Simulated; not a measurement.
# Ge6Mn6Lu, PBE +U: a self-consistent calculation at fixed positions

Program: an electronic-structure code (development build), plane waves with its own PAW datasets. The cell is strained, with displaced atoms. It was generated, and needn't be a real material.

## Input

Lengths are in Å, energies in eV and positions fractional. Keys for the starting density, mixing and convergence are left out.

```yaml
crystal:
  lattice:
    - [2.665815, 4.563924, 0.008511]
    - [-2.648611, 4.553991, 0.010158]
    - [-0.00257, 0.016824, 8.375245]
  atoms:
    - { symbol: Ge, position: [0.042838, 0.966397, 0.151852] }
    - { symbol: Ge, position: [0.003482, 0.020007, 0.830876] }
    - { symbol: Ge, position: [0.304065, 0.362825, 0.988898] }
    - { symbol: Ge, position: [0.643606, 0.694129, 0.996873] }
    - { symbol: Mn, position: [0.489281, 0.491437, 0.239697] }
    - { symbol: Mn, position: [0.47833, 0.984237, 0.270409] }
    - { symbol: Mn, position: [0.005491, 0.499855, 0.26383] }
    - { symbol: Mn, position: [0.014292, 0.503167, 0.744846] }
    - { symbol: Mn, position: [0.497346, 0.010998, 0.76235] }
    - { symbol: Mn, position: [0.477179, 0.446595, 0.772901] }
    - { symbol: Lu, position: [0.961341, 0.029361, 0.501035] }
    - { symbol: Ge, position: [0.326092, 0.330002, 0.490931] }
    - { symbol: Ge, position: [0.674205, 0.677237, 0.513148] }
kpoints:
  mp_grid: { grid: [4, 4, 2], shift: [0.5, 0.5, 0.0] }
magnetization:
  spin_polarized: true
scf:
  occupations: { method: methfessel_paxton, width: 0.0874 }
hamiltonian:
  pseudopotentials: { kind: paw }
  xc: pbe
  hubbard: { projectors: atomic, sites: [{ species: Mn, l: d, u_eff: 1.48 }] }
basis:
  ecutwfc: 420
```

## Result

- Free energy: -63889.4439 eV per cell, -4914.5726 eV per atom (its zero depends on the PAW datasets)
- Energy extrapolated to zero smearing: -63889.4442 eV per cell
- Valence electrons: 199
- k-points at the start of the run: 16
- Spin: collinear
- Total spin moment of the cell: about 14.5 μB

Electrons near each atom are the smooth valence density's integral over a sphere (radii in Å: Ge 1.40, Mn 1.40, Lu 1.40). The spheres may overlap, only waves up to 11 Å⁻¹ are summed, and the values aren't ionic charges. The spin moments are the program's own, from other spheres that don't overlap.

| Atom | Electrons | Spin moment, μB |
|---|---|---|
| Ge 1 | 12.98 | -0.12 |
| Ge 2 | 13.01 | -0.12 |
| Ge 3 | 13.31 | -0.08 |
| Ge 4 | 12.99 | -0.12 |
| Mn 5 | 14.58 | 2.77 |
| Mn 6 | 14.64 | 2.76 |
| Mn 7 | 14.56 | 2.77 |
| Mn 8 | 14.74 | 2.57 |
| Mn 9 | 14.83 | 2.33 |
| Mn 10 | 15.00 | 1.92 |
| Lu 11 | 22.91 | -0.12 |
| Ge 12 | 13.27 | -0.10 |
| Ge 13 | 13.16 | -0.11 |

Long-wave Fourier components of the smooth valence density, as its integral over the cell times exp(-iG·r), in electrons:

| h k l | d, Å | Re | Im |
|---|---|---|---|
| 0 0 1 | 8.375 | -8.90 | 2.46 |
| 1 0 0 | 4.599 | -3.86 | -6.38 |
| 0 1 0 | 4.584 | -3.61 | -4.76 |
| 1 1 0 | 4.559 | -7.77 | 6.27 |
| 0 0 2 | 4.188 | -17.0 | 8.45 |
| 1 0 1 | 4.034 | -14.3 | -7.85 |
| 1 0 -1 | 4.029 | -8.43 | -8.93 |
| 0 1 1 | 4.025 | -2.92 | 6.26 |
| 0 1 -1 | 4.017 | -17.4 | 4.26 |
| 1 1 1 | 4.011 | -8.98 | -2.97 |
| 1 1 -1 | 3.997 | 4.58 | 0.47 |
| 1 0 2 | 3.099 | 12.6 | 2.70 |
| 0 1 2 | 3.096 | 17.5 | 2.02 |
| 1 0 -2 | 3.094 | 8.66 | 15.0 |

A later search on this cell and these settings reached a state 2.5 meV per atom lower, so the state above isn't the ground state.
